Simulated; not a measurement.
# Mn4Sb4, PBE: a self-consistent calculation at fixed positions

Program: an electronic-structure code (development build), plane waves with its own PAW datasets. The cell is disordered. It was generated, and needn't be a real material.

## Input

Lengths are in Å, energies in eV and positions fractional. Keys for the starting density, mixing and convergence are left out.

```yaml
crystal:
  lattice:
    - [5.336165, 0.48783, 0.86137]
    - [0.532544, 5.354164, 1.098177]
    - [0.231046, -0.814959, 6.370346]
  atoms:
    - { symbol: Mn, position: [0.268165, 0.879437, 0.080491] }
    - { symbol: Mn, position: [0.772445, 0.909977, 0.426965] }
    - { symbol: Mn, position: [0.658359, 0.43812, 0.377421] }
    - { symbol: Mn, position: [0.945982, 0.179986, 0.807002] }
    - { symbol: Sb, position: [0.410848, 0.36986, 0.95118] }
    - { symbol: Sb, position: [0.20477, 0.706255, 0.630219] }
    - { symbol: Sb, position: [0.817985, 0.723182, 0.002832] }
    - { symbol: Sb, position: [0.196901, 0.260216, 0.382273] }
kpoints:
  mp_grid: { grid: [4, 4, 3], shift: [0.0, 0.0, 0.5] }
magnetization:
  spin_polarized: false
scf:
  occupations: { method: fermi_dirac }
  lower_state_search: "off"
hamiltonian:
  pseudopotentials: { kind: paw }
  xc: pbe
basis:
  ecutwfc: 420
```

## Result

- Free energy: -41523.8151 eV per cell, -5190.4769 eV per atom (its zero depends on the PAW datasets)
- Energy extrapolated to zero smearing: -41523.4468 eV per cell
- Valence electrons: 120
- k-points at the start of the run: 26
- Spin: not polarised

Electrons near each atom are the smooth valence density's integral over a sphere (radii in Å: Mn 1.40, Sb 1.40). The spheres may overlap, only waves up to 11 Å⁻¹ are summed, and the values aren't ionic charges.

| Atom | Electrons |
|---|---|
| Mn 1 | 14.10 |
| Mn 2 | 13.95 |
| Mn 3 | 14.09 |
| Mn 4 | 14.06 |
| Sb 5 | 13.06 |
| Sb 6 | 13.08 |
| Sb 7 | 13.07 |
| Sb 8 | 13.06 |

Long-wave Fourier components of the smooth valence density, as its integral over the cell times exp(-iG·r), in electrons:

| h k l | d, Å | Re | Im |
|---|---|---|---|
| 0 0 1 | 6.315 | 1.60 | -4.98 |
| 0 1 0 | 5.359 | -0.50 | 1.90 |
| 1 0 0 | 5.224 | 7.72 | -3.32 |
| 1 0 1 | 4.408 | 2.36 | 4.46 |
| 1 1 0 | 4.194 | 11.1 | 2.29 |
| 0 1 1 | 4.171 | 3.59 | 4.97 |
| 0 1 -1 | 4.006 | 0.44 | 4.98 |
| 1 1 1 | 3.800 | -5.99 | 8.62 |
| 1 0 -1 | 3.728 | -7.96 | -19.6 |
| 1 -1 0 | 3.409 | 18.7 | -2.91 |
| 1 1 -1 | 3.252 | 4.82 | -17.5 |
| 0 0 2 | 3.157 | 21.4 | 22.1 |
| 1 -1 1 | 3.111 | -12.2 | -21.1 |
| 1 0 2 | 2.930 | -34.2 | 1.22 |

This state isn't known to be the ground state.
